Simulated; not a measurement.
# Cr2Cu2S4, r2SCAN +U: a self-consistent calculation at fixed positions

Program: an electronic-structure code (development build), plane waves with its own PAW datasets. The cell is a known structure type with other elements put in, at an estimated volume. It was generated, and needn't be a real material. It carries a charge of +1 e.

## Input

Lengths are in Å, energies in eV and positions fractional. Keys for the starting density, mixing and convergence are left out.

```yaml
crystal:
  lattice:
    - [0.0, 5.37990013, 0.0]
    - [5.37990013, 0.0, 0.0]
    - [2.68995006, 2.68995006, -5.30248358]
  atoms:
    - { symbol: Cr, position: [0.0, 0.0, 0.0], spin: 3.0 }
    - { symbol: Cr, position: [0.75, 0.25, 0.5], spin: -3.0 }
    - { symbol: Cu, position: [0.5, 0.5, 0.0], spin: 1.0 }
    - { symbol: Cu, position: [0.25, 0.75, 0.5], spin: -1.0 }
    - { symbol: S, position: [0.375, 0.3779, 0.75], spin: 0.0 }
    - { symbol: S, position: [0.6221, 0.125, 0.25], spin: 0.0 }
    - { symbol: S, position: [0.875, 0.8721, 0.75], spin: 0.0 }
    - { symbol: S, position: [0.1279, 0.625, 0.25], spin: 0.0 }
kpoints:
  mp_grid: { grid: [4, 4, 4], shift: [0.0, 0.0, 0.5] }
magnetization:
  spin_polarized: true
scf:
  occupations: { method: fermi_dirac, width: 0.1294 }
hamiltonian:
  pseudopotentials: { kind: paw }
  xc: r2scan
  hubbard:
    projectors: all-electron-ortho-atomic
    sites: [{ species: Cu, l: d, u: 6.26, j: 0.97 }]
total_charge: 1
basis:
  ecutwfc: 500
```

## Result

- Free energy: -23662.4019 eV per cell, -2957.8002 eV per atom (its zero depends on the PAW datasets)
- Energy extrapolated to zero smearing: -23662.3198 eV per cell
- Valence electrons: 89
- k-points at the start of the run: 12
- Spin: collinear
- Total spin moment of the cell: about -5.0 μB

Electrons near each atom are the smooth valence density's integral over a sphere (radii in Å: Cr 1.40, Cu 1.40, S 1.32). The spheres may overlap, only waves up to 11 Å⁻¹ are summed, and the values aren't ionic charges. The spin moments are the program's own, from other spheres that don't overlap.

| Atom | Electrons | Spin moment, μB |
|---|---|---|
| Cr 1 | 13.18 | -2.71 |
| Cr 2 | 13.18 | -2.71 |
| Cu 3 | 18.69 | 0.10 |
| Cu 4 | 18.69 | 0.10 |
| S 5 | 5.39 | 0.20 |
| S 6 | 5.39 | 0.20 |
| S 7 | 5.39 | 0.20 |
| S 8 | 5.39 | 0.20 |

Long-wave Fourier components of the smooth valence density, as the integral over the cell of the density times exp(-iG·r), in electrons:

| h k l | d, Å | Re | Im |
|---|---|---|---|
| 0 1 0 | 4.798 | -5.47 | 5.47 |
| 0 1 1 | 4.798 | -5.47 | -5.47 |
| 1 0 0 | 4.798 | -5.47 | -5.47 |
| 1 0 1 | 4.798 | -5.47 | 5.47 |
| 1 1 0 | 3.091 | 48.4 | 11.0 |
| 1 1 2 | 3.091 | 48.4 | -11.0 |
| 1 -1 1 | 3.091 | 48.4 | 11.0 |
| 1 -1 -1 | 3.091 | 48.4 | -11.0 |
| 0 1 2 | 2.954 | -5.29 | 5.29 |
| 0 1 -1 | 2.954 | -5.29 | -5.29 |
| 1 0 2 | 2.954 | -5.29 | -5.29 |
| 1 0 -1 | 2.954 | -5.29 | 5.29 |
| 0 2 1 | 2.690 | 36.6 | 0.00 |
| 2 0 1 | 2.690 | 36.6 | 0.00 |

This state isn't known to be the ground state.
